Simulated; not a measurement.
# Ir3Bi, r2SCAN: a self-consistent calculation at fixed positions

Program: an electronic-structure code (development build), plane waves with its own PAW datasets. The cell is a crystal's, with a point defect. It was generated, and needn't be a real material.

## Input

Lengths are in Å, energies in eV and positions fractional. Keys for the starting density, mixing and convergence are left out.

```yaml
crystal:
  lattice:
    - [4.104292, -0.011739, 0.007513]
    - [-0.011739, 4.109606, 0.012731]
    - [0.007513, 0.012731, 4.082038]
  atoms:
    - { symbol: Ir, position: [0.99803, 0.518736, 0.550939] }
    - { symbol: Bi, position: [0.518708, 0.050075, 0.485241] }
    - { symbol: Ir, position: [0.35745, 0.488474, 0.057906] }
    - { symbol: Ir, position: [0.986071, 0.00806, 0.16156] }
kpoints:
  mp_grid: { grid: [5, 5, 5], shift: [0.0, 0.5, 0.5] }
magnetization:
  spin_polarized: false
scf:
  occupations: { method: methfessel_paxton, width: 0.044 }
  lower_state_search: "off"
hamiltonian:
  pseudopotentials: { kind: paw }
  xc: r2scan
basis:
  ecutwfc: 500
```

## Result

- Free energy: -48252.5644 eV per cell, -12063.1411 eV per atom (its zero depends on the PAW datasets)
- Energy extrapolated to zero smearing: -48252.5644 eV per cell
- Valence electrons: 66
- k-points at the start of the run: 63
- Spin: not polarised

Electrons near each atom are the smooth valence density's integral over a sphere (radii in Å: Ir 1.40, Bi 1.40). The spheres may overlap, only waves up to 11 Å⁻¹ are summed, and the values aren't ionic charges.

| Atom | Electrons |
|---|---|
| Ir 1 | 16.19 |
| Bi 2 | 13.33 |
| Ir 3 | 16.24 |
| Ir 4 | 16.46 |

Long-wave Fourier components of the smooth valence density, as its integral over the cell times exp(-iG·r), in electrons:

| h k l | d, Å | Re | Im |
|---|---|---|---|
| 0 1 0 | 4.109 | -2.72 | -3.28 |
| 1 0 0 | 4.104 | 7.13 | -7.40 |
| 0 0 1 | 4.082 | -3.78 | -12.2 |
| 1 -1 0 | 2.912 | -0.86 | 5.73 |
| 0 1 1 | 2.905 | -3.28 | -8.11 |
| 1 0 1 | 2.900 | -4.14 | -9.92 |
| 1 1 0 | 2.896 | -1.39 | 12.5 |
| 1 0 -1 | 2.889 | -0.31 | -5.23 |
| 0 1 -1 | 2.887 | -0.77 | 8.74 |
| 1 -1 -1 | 2.373 | 18.4 | 17.8 |
| 1 1 1 | 2.370 | 22.7 | -7.03 |
| 1 -1 1 | 2.369 | 24.4 | -2.26 |
| 1 1 -1 | 2.354 | 17.6 | 12.5 |
| 0 2 0 | 2.055 | 21.5 | -3.84 |

This state isn't known to be the ground state.
